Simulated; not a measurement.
# Sb2Sr2Be2, r2SCAN: a self-consistent calculation at fixed positions

Program: an electronic-structure code (development build), plane waves with its own PAW datasets. The cell is a known structure type with other elements put in, at an estimated volume. It was generated, and needn't be a real material.

## Input

Lengths are in Å, energies in eV and positions fractional. Keys for the starting density, mixing and convergence are left out.

```yaml
crystal:
  lattice:
    - [4.355099, 0.0, 0.0]
    - [-2.177549, 3.77163, 0.0]
    - [0.0, 0.0, 8.129386]
  atoms:
    - { symbol: Sb, position: [0.3333, 0.6667, 0.25] }
    - { symbol: Sb, position: [0.6666, 0.3333, 0.75] }
    - { symbol: Sr, position: [0.0, 0.0, 0.0] }
    - { symbol: Sr, position: [0.0, 0.0, 0.5] }
    - { symbol: Be, position: [0.3333, 0.6667, 0.75] }
    - { symbol: Be, position: [0.6666, 0.3333, 0.25] }
kpoints:
  mp_grid: { grid: [5, 5, 3], shift: [0.0, 0.0, 0.0] }
magnetization:
  spin_polarized: false
scf:
  occupations: { method: gaussian, width: 0.1113 }
  lower_state_search: "off"
hamiltonian:
  pseudopotentials: { kind: paw }
  xc: r2scan
basis:
  ecutwfc: 500
```

## Result

- Free energy: -20297.7569 eV per cell, -3382.9595 eV per atom (its zero depends on the PAW datasets)
- Energy extrapolated to zero smearing: -20297.7461 eV per cell
- Valence electrons: 54
- k-points at the start of the run: 18
- Spin: not polarised

Electrons near each atom are the smooth valence density's integral over a sphere (radii in Å: Sb 1.40, Sr 1.40, Be 1.31). The spheres may overlap, only waves up to 11 Å⁻¹ are summed, and the values aren't ionic charges.

| Atom | Electrons |
|---|---|
| Sb 1 | 13.35 |
| Sb 2 | 13.35 |
| Sr 3 | 8.16 |
| Sr 4 | 8.16 |
| Be 5 | 1.75 |
| Be 6 | 1.75 |

Long-wave Fourier components of the smooth valence density, as its integral over the cell times exp(-iG·r), in electrons:

| h k l | d, Å | Re | Im |
|---|---|---|---|
| 0 0 2 | 4.065 | -11.3 | 0.00 |
| 0 1 0 | 3.772 | 0.16 | 0.00 |
| 1 0 0 | 3.772 | 0.15 | 0.00 |
| 1 -1 0 | 3.772 | 0.15 | 0.00 |
| 0 1 1 | 3.421 | 15.8 | 0.00 |
| 0 1 -1 | 3.421 | -15.8 | 0.00 |
| 1 0 1 | 3.421 | -15.8 | 0.00 |
| 1 0 -1 | 3.421 | 15.8 | 0.00 |
| 1 -1 1 | 3.421 | 15.8 | 0.00 |
| 1 -1 -1 | 3.421 | -15.8 | 0.00 |
| 0 1 2 | 2.765 | 17.0 | 0.00 |
| 0 1 -2 | 2.765 | 17.0 | 0.00 |
| 1 0 2 | 2.765 | 17.0 | 0.00 |
| 1 0 -2 | 2.765 | 17.0 | 0.00 |

This state isn't known to be the ground state.
